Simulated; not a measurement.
# Bi2Sr6, PBE: a self-consistent calculation at fixed positions

Program: an electronic-structure code (development build), plane waves with its own PAW datasets. The cell is a known structure type with other elements put in, then strained and with its atoms displaced. It was generated, and needn't be a real material.

## Input

Lengths are in Å, energies in eV and positions fractional. Keys for the starting density, mixing and convergence are left out.

```yaml
crystal:
  lattice:
    - [6.157242, -0.001468, -0.001859]
    - [-3.079892, 5.323455, 0.000424]
    - [-0.003294, -0.001033, 10.892322]
  atoms:
    - { symbol: Bi, position: [0.355875, 0.696658, 0.228231] }
    - { symbol: Bi, position: [0.735065, 0.383156, 0.744496] }
    - { symbol: Sr, position: [0.036181, 0.979, 0.268531] }
    - { symbol: Sr, position: [0.975365, 0.011841, 0.803877] }
    - { symbol: Sr, position: [0.374777, 0.648865, 0.625645] }
    - { symbol: Sr, position: [0.712759, 0.367123, 0.060892] }
    - { symbol: Sr, position: [0.374783, 0.691607, 0.893752] }
    - { symbol: Sr, position: [0.649003, 0.299993, 0.418878] }
kpoints:
  mp_grid: { grid: [4, 4, 2], shift: [0.0, 0.5, 0.5] }
magnetization:
  spin_polarized: false
scf:
  occupations: { method: fermi_dirac }
  lower_state_search: "off"
hamiltonian:
  pseudopotentials: { kind: paw }
  xc: pbe
basis:
  ecutwfc: 420
```

## Result

- Free energy: -46059.7281 eV per cell, -5757.4660 eV per atom (its zero depends on the PAW datasets)
- Energy extrapolated to zero smearing: -46059.5837 eV per cell
- Valence electrons: 90
- k-points at the start of the run: 16
- Spin: not polarised

Electrons near each atom are the smooth valence density's integral over a sphere (radii in Å: Bi 1.40, Sr 1.40). The spheres may overlap, only waves up to 11 Å⁻¹ are summed, and the values aren't ionic charges.

| Atom | Electrons |
|---|---|
| Bi 1 | 12.84 |
| Bi 2 | 12.90 |
| Sr 3 | 8.00 |
| Sr 4 | 8.05 |
| Sr 5 | 8.05 |
| Sr 6 | 7.98 |
| Sr 7 | 8.11 |
| Sr 8 | 7.97 |

Long-wave Fourier components of the smooth valence density, as its integral over the cell times exp(-iG·r), in electrons:

| h k l | d, Å | Re | Im |
|---|---|---|---|
| 0 0 1 | 10.892 | 4.72 | 4.01 |
| 0 0 2 | 5.446 | -25.9 | 3.21 |
| 1 -1 0 | 5.331 | -12.1 | 1.60 |
| 1 0 0 | 5.329 | -10.5 | 4.59 |
| 0 1 0 | 5.323 | -12.4 | 4.15 |
| 1 -1 -1 | 4.789 | -1.98 | 2.02 |
| 1 0 -1 | 4.788 | 13.5 | -1.91 |
| 1 -1 1 | 4.787 | 0.51 | 2.40 |
| 1 0 1 | 4.785 | -9.05 | 1.73 |
| 0 1 -1 | 4.783 | -7.04 | 10.4 |
| 0 1 1 | 4.782 | 6.59 | -3.14 |
| 1 -1 -2 | 3.811 | -5.79 | -8.49 |
| 1 0 -2 | 3.810 | -4.82 | -0.89 |
| 1 -1 2 | 3.809 | -0.67 | 0.66 |

This state isn't known to be the ground state.
